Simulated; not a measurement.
# ISe2, PBEsol: a self-consistent calculation at fixed positions

Program: an electronic-structure code (development build), plane waves with its own PAW datasets. The cell is a crystal's, with a point defect. It was generated, and needn't be a real material.

## Input

Lengths are in Å, energies in eV and positions fractional. Keys for the starting density, mixing and convergence are left out.

```yaml
crystal:
  lattice:
    - [-3.231207, 6.373688, 3.07396]
    - [3.15072, -0.074771, 3.143016]
    - [3.133629, 3.166896, -0.05768]
  atoms:
    - { symbol: I, position: [0.002076, 0.040057, 0.981555] }
    - { symbol: Se, position: [0.284221, 0.827686, 0.417746] }
    - { symbol: Se, position: [0.749675, 0.323286, 0.430399] }
kpoints:
  mp_grid: { grid: [3, 5, 5], shift: [0.5, 0.5, 0.0] }
magnetization:
  spin_polarized: false
scf:
  occupations: { method: fermi_dirac, width: 0.0227 }
  lower_state_search: "off"
hamiltonian:
  pseudopotentials: { kind: paw }
  xc: pbesol
basis:
  ecutwfc: 420
```

## Result

- Free energy: -18277.4898 eV per cell, -6092.4966 eV per atom (its zero depends on the PAW datasets)
- Energy extrapolated to zero smearing: -18277.4840 eV per cell
- Valence electrons: 49
- k-points at the start of the run: 38
- Spin: not polarised

Electrons near each atom are the smooth valence density's integral over a sphere (radii in Å: I 1.40, Se 1.40). The spheres may overlap, only waves up to 11 Å⁻¹ are summed, and the values aren't ionic charges.

| Atom | Electrons |
|---|---|
| I 1 | 14.75 |
| Se 2 | 14.53 |
| Se 3 | 14.55 |

Long-wave Fourier components of the smooth valence density, as its integral over the cell times exp(-iG·r), in electrons:

| h k l | d, Å | Re | Im |
|---|---|---|---|
| 1 0 0 | 7.312 | 12.0 | 0.11 |
| 1 0 1 | 3.859 | 13.4 | 1.90 |
| 0 1 0 | 3.837 | 11.8 | -3.16 |
| 0 1 1 | 3.780 | 12.3 | -1.57 |
| 1 -1 0 | 3.709 | -11.2 | -5.95 |
| 0 0 1 | 3.683 | -9.93 | -9.76 |
| 2 0 0 | 3.656 | -11.5 | 4.69 |
| 1 1 1 | 3.595 | -12.4 | 0.77 |
| 2 0 1 | 3.194 | 31.7 | 6.67 |
| 1 -1 -1 | 3.162 | 32.3 | -1.12 |
| 1 1 0 | 3.154 | 28.5 | -14.8 |
| 2 -1 0 | 2.951 | 13.7 | 3.31 |
| 1 0 -1 | 2.915 | 12.2 | -2.95 |
| 2 1 1 | 2.861 | 13.3 | -2.36 |

This state isn't known to be the ground state.
